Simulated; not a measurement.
# Pb2Dy2Au2, r2SCAN +U: a self-consistent calculation at fixed positions

Program: an electronic-structure code (development build), plane waves with its own PAW datasets. The cell is strained, with displaced atoms. It was generated, and needn't be a real material.

## Input

Lengths are in Å, energies in eV and positions fractional. Keys for the starting density, mixing and convergence are left out.

```yaml
crystal:
  lattice:
    - [-3.334003, 0.007893, 3.421791]
    - [3.222766, -0.095631, 3.310554]
    - [-0.103525, 6.797301, -0.087738]
  atoms:
    - { symbol: Pb, position: [0.939586, 0.012127, 0.025111] }
    - { symbol: Pb, position: [0.551063, 0.456259, 0.529529] }
    - { symbol: Dy, position: [0.005141, 0.011157, 0.544151], spin: 5.0 }
    - { symbol: Dy, position: [0.579282, 0.530123, 0.011801], spin: -5.0 }
    - { symbol: Au, position: [0.067674, 0.528228, 0.244358] }
    - { symbol: Au, position: [0.48444, 0.038722, 0.746053] }
kpoints:
  mp_grid: { grid: [4, 4, 3], shift: [0.5, 0.5, 0.5] }
magnetization:
  spin_polarized: true
scf:
  occupations: { method: fermi_dirac }
hamiltonian:
  pseudopotentials: { kind: paw }
  xc: r2scan
  hubbard: { projectors: atomic, sites: [{ species: Dy, l: f, u_eff: 4.68 }] }
basis:
  ecutwfc: 500
```

## Result

- Free energy: -71407.1278 eV per cell, -11901.1880 eV per atom (its zero depends on the PAW datasets)
- Energy extrapolated to zero smearing: -71407.1160 eV per cell
- Valence electrons: 106
- k-points at the start of the run: 24
- Spin: collinear
- Total spin moment of the cell: about 0.0 μB

Electrons near each atom are the smooth valence density's integral over a sphere (radii in Å: Pb 1.40, Dy 1.40, Au 1.40). The spheres may overlap, only waves up to 11 Å⁻¹ are summed, and the values aren't ionic charges. The spin moments are the program's own, from other spheres that don't overlap.

| Atom | Electrons | Spin moment, μB |
|---|---|---|
| Pb 1 | 12.28 | 0.00 |
| Pb 2 | 12.28 | 0.00 |
| Dy 3 | 17.77 | 5.06 |
| Dy 4 | 17.80 | -5.07 |
| Au 5 | 18.01 | 0.00 |
| Au 6 | 18.20 | 0.00 |

Long-wave Fourier components of the smooth valence density, as the integral over the cell of the density times exp(-iG·r), in electrons:

| h k l | d, Å | Re | Im |
|---|---|---|---|
| 0 0 1 | 6.793 | 0.88 | 3.88 |
| 1 0 0 | 4.776 | 0.42 | 6.48 |
| 0 1 0 | 4.616 | 0.37 | -2.75 |
| 1 0 1 | 3.914 | -12.3 | -17.3 |
| 1 0 -1 | 3.899 | -4.77 | 32.8 |
| 0 1 -1 | 3.892 | -17.7 | -23.9 |
| 0 1 1 | 3.748 | -4.27 | 34.5 |
| 0 0 2 | 3.397 | 15.0 | -16.4 |
| 1 1 0 | 3.364 | 16.8 | 1.36 |
| 1 -1 0 | 3.276 | 15.8 | -5.65 |
| 1 1 -1 | 3.047 | -7.93 | -4.92 |
| 1 -1 1 | 2.988 | 7.95 | 6.32 |
| 1 1 1 | 2.983 | 2.43 | -2.84 |
| 1 -1 -1 | 2.915 | -7.14 | 0.30 |

This state isn't known to be the ground state. An open f shell has many self-consistent states, and a run often ends in a higher one.
